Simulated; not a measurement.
# La4Ni4O12, PBE +U: a self-consistent calculation at fixed positions

Program: an electronic-structure code (development build), plane waves with its own PAW datasets. The cell matches entry 1000307 of the Crystallography Open Database, at 1.028 times its volume per atom.

## Input

Lengths are in Å, energies in eV and positions fractional. Keys for the starting density, mixing and convergence are left out.

```yaml
crystal:
  lattice:
    - [0.0, 3.17758714, 8.81446434]
    - [5.50374184, 0.0, 0.0]
    - [0.0, -3.17758714, 4.40723217]
  atoms:
    - { symbol: La, position: [0.25, 0.0, 0.25] }
    - { symbol: La, position: [0.75, 0.5, 0.25] }
    - { symbol: La, position: [0.25, 0.5, 0.75] }
    - { symbol: La, position: [0.75, 0.0, 0.75] }
    - { symbol: Ni, position: [0.0, 0.0, 0.0] }
    - { symbol: Ni, position: [0.5, 0.5, 0.0] }
    - { symbol: Ni, position: [0.0, 0.5, 0.5] }
    - { symbol: Ni, position: [0.5, 0.0, 0.5] }
    - { symbol: O, position: [0.25, 0.5468, 0.25] }
    - { symbol: O, position: [0.75, 0.0468, 0.25] }
    - { symbol: O, position: [0.0234, 0.2266, 0.7032] }
    - { symbol: O, position: [0.5234, 0.7266, 0.7032] }
    - { symbol: O, position: [0.4766, 0.2266, 0.7968] }
    - { symbol: O, position: [0.9766, 0.7266, 0.7968] }
    - { symbol: O, position: [0.25, 0.9532, 0.75] }
    - { symbol: O, position: [0.75, 0.4532, 0.75] }
    - { symbol: O, position: [0.4766, 0.2734, 0.2968] }
    - { symbol: O, position: [0.9766, 0.7734, 0.2968] }
    - { symbol: O, position: [0.0234, 0.2734, 0.2032] }
    - { symbol: O, position: [0.5234, 0.7734, 0.2032] }
kpoints:
  mp_grid: { grid: [3, 3, 4], shift: [0.5, 0.0, 0.5] }
magnetization:
  spin_polarized: true
scf:
  occupations: { method: fermi_dirac }
hamiltonian:
  pseudopotentials: { kind: paw }
  xc: pbe
  hubbard:
    projectors: all-electron-ortho-atomic
    sites: [{ species: Ni, l: d, u_eff: 2.97 }]
basis:
  ecutwfc: 420
```

## Result

- Free energy: -55176.6724 eV per cell, -2758.8336 eV per atom (its zero depends on the PAW datasets)
- Energy extrapolated to zero smearing: -55176.6353 eV per cell
- Valence electrons: 188
- k-points at the start of the run: 12
- Spin: collinear
- Total spin moment of the cell: about 4.0 μB

Electrons near each atom are the smooth valence density's integral over a sphere (radii in Å: La 1.40, Ni 1.38, O 0.95). The spheres may overlap, only waves up to 11 Å⁻¹ are summed, and the values aren't ionic charges. The spin moments are the program's own, from other spheres that don't overlap.

| Atom | Electrons | Spin moment, μB |
|---|---|---|
| La 1 | 8.14 | 0.00 |
| La 2 | 8.14 | 0.00 |
| La 3 | 8.14 | 0.00 |
| La 4 | 8.14 | 0.00 |
| Ni 5 | 18.43 | 1.06 |
| Ni 6 | 18.43 | 1.06 |
| Ni 7 | 18.43 | 1.06 |
| Ni 8 | 18.43 | 1.06 |
| O 9 | 5.67 | -0.04 |
| O 10 | 5.67 | -0.04 |
| O 11 | 5.67 | -0.03 |
| O 12 | 5.67 | -0.03 |
| O 13 | 5.67 | -0.03 |
| O 14 | 5.67 | -0.03 |
| O 15 | 5.67 | -0.04 |
| O 16 | 5.67 | -0.04 |
| O 17 | 5.67 | -0.03 |
| O 18 | 5.67 | -0.03 |
| O 19 | 5.67 | -0.03 |
| O 20 | 5.67 | -0.03 |

Long-wave Fourier components of the smooth valence density, as its integral over the cell times exp(-iG·r), in electrons:

| h k l | d, Å | Re | Im |
|---|---|---|---|
| 2 0 0 | 3.866 | 55.0 | 0.00 |
| 1 1 1 | 3.866 | 54.9 | 0.00 |
| 1 -1 1 | 3.866 | 54.9 | 0.00 |
| 1 1 -1 | 2.752 | 46.7 | 0.00 |
| 1 -1 -1 | 2.752 | 46.7 | 0.00 |
| 0 2 0 | 2.752 | 46.8 | 0.00 |
| 2 0 2 | 2.716 | 49.0 | 0.00 |
| 3 1 1 | 2.716 | 49.0 | 0.00 |
| 3 -1 1 | 2.716 | 49.0 | 0.00 |
| 1 1 2 | 2.334 | -16.7 | 0.00 |
| 1 -1 2 | 2.334 | 16.7 | 0.00 |
| 3 1 0 | 2.334 | -16.7 | 0.00 |
| 3 -1 0 | 2.334 | 16.7 | 0.00 |
| 2 2 1 | 2.334 | 16.7 | 0.00 |

This state isn't known to be the ground state.
